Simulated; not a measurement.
# CuCe, r2SCAN: a self-consistent calculation at fixed positions

Program: an electronic-structure code (development build), plane waves with its own PAW datasets. The cell is a known structure type with other elements put in, at an estimated volume. It was generated, and needn't be a real material.

## Input

Lengths are in Å, energies in eV and positions fractional. Keys for the starting density, mixing and convergence are left out.

```yaml
crystal:
  lattice:
    - [3.573545, 0.0, 0.0]
    - [0.0, 3.573545, 0.0]
    - [0.0, 0.0, 3.573545]
  atoms:
    - { symbol: Cu, position: [0.0, 0.0, 0.0] }
    - { symbol: Ce, position: [0.5, 0.5, 0.5] }
kpoints:
  mp_grid: { grid: [5, 5, 5], shift: [0.0, 0.0, 0.0] }
magnetization:
  spin_polarized: false
scf:
  occupations: { method: fermi_dirac }
  lower_state_search: standard
hamiltonian:
  pseudopotentials: { kind: paw }
  xc: r2scan
basis:
  ecutwfc: 500
```

## Result

- Free energy: -13220.9136 eV per cell, -6610.4568 eV per atom (its zero depends on the PAW datasets)
- Energy extrapolated to zero smearing: -13220.8226 eV per cell
- Valence electrons: 31
- k-points at the start of the run: 10
- Spin: not polarised

Electrons near each atom are the smooth valence density's integral over a sphere (radii in Å: Cu 1.40, Ce 1.40). The spheres may overlap, only waves up to 11 Å⁻¹ are summed, and the values aren't ionic charges.

| Atom | Electrons |
|---|---|
| Cu 1 | 18.46 |
| Ce 2 | 9.39 |

Long-wave Fourier components of the smooth valence density, as the integral over the cell of the density times exp(-iG·r), in electrons:

| h k l | d, Å | Re | Im |
|---|---|---|---|
| 0 0 1 | 3.574 | 9.85 | 0.00 |
| 0 1 0 | 3.574 | 9.85 | 0.00 |
| 1 0 0 | 3.574 | 9.85 | 0.00 |
| 0 1 1 | 2.527 | 16.5 | 0.00 |
| 0 1 -1 | 2.527 | 16.5 | 0.00 |
| 1 0 1 | 2.527 | 16.5 | 0.00 |
| 1 0 -1 | 2.527 | 16.5 | 0.00 |
| 1 1 0 | 2.527 | 16.5 | 0.00 |
| 1 -1 0 | 2.527 | 16.5 | 0.00 |
| 1 1 1 | 2.063 | 9.73 | 0.00 |
| 1 1 -1 | 2.063 | 9.73 | 0.00 |
| 1 -1 1 | 2.063 | 9.73 | 0.00 |
| 1 -1 -1 | 2.063 | 9.73 | 0.00 |
| 0 0 2 | 1.787 | 11.0 | 0.00 |

This state isn't known to be the ground state. Spin polarisation was switched off, and a magnetic state may lie much lower.
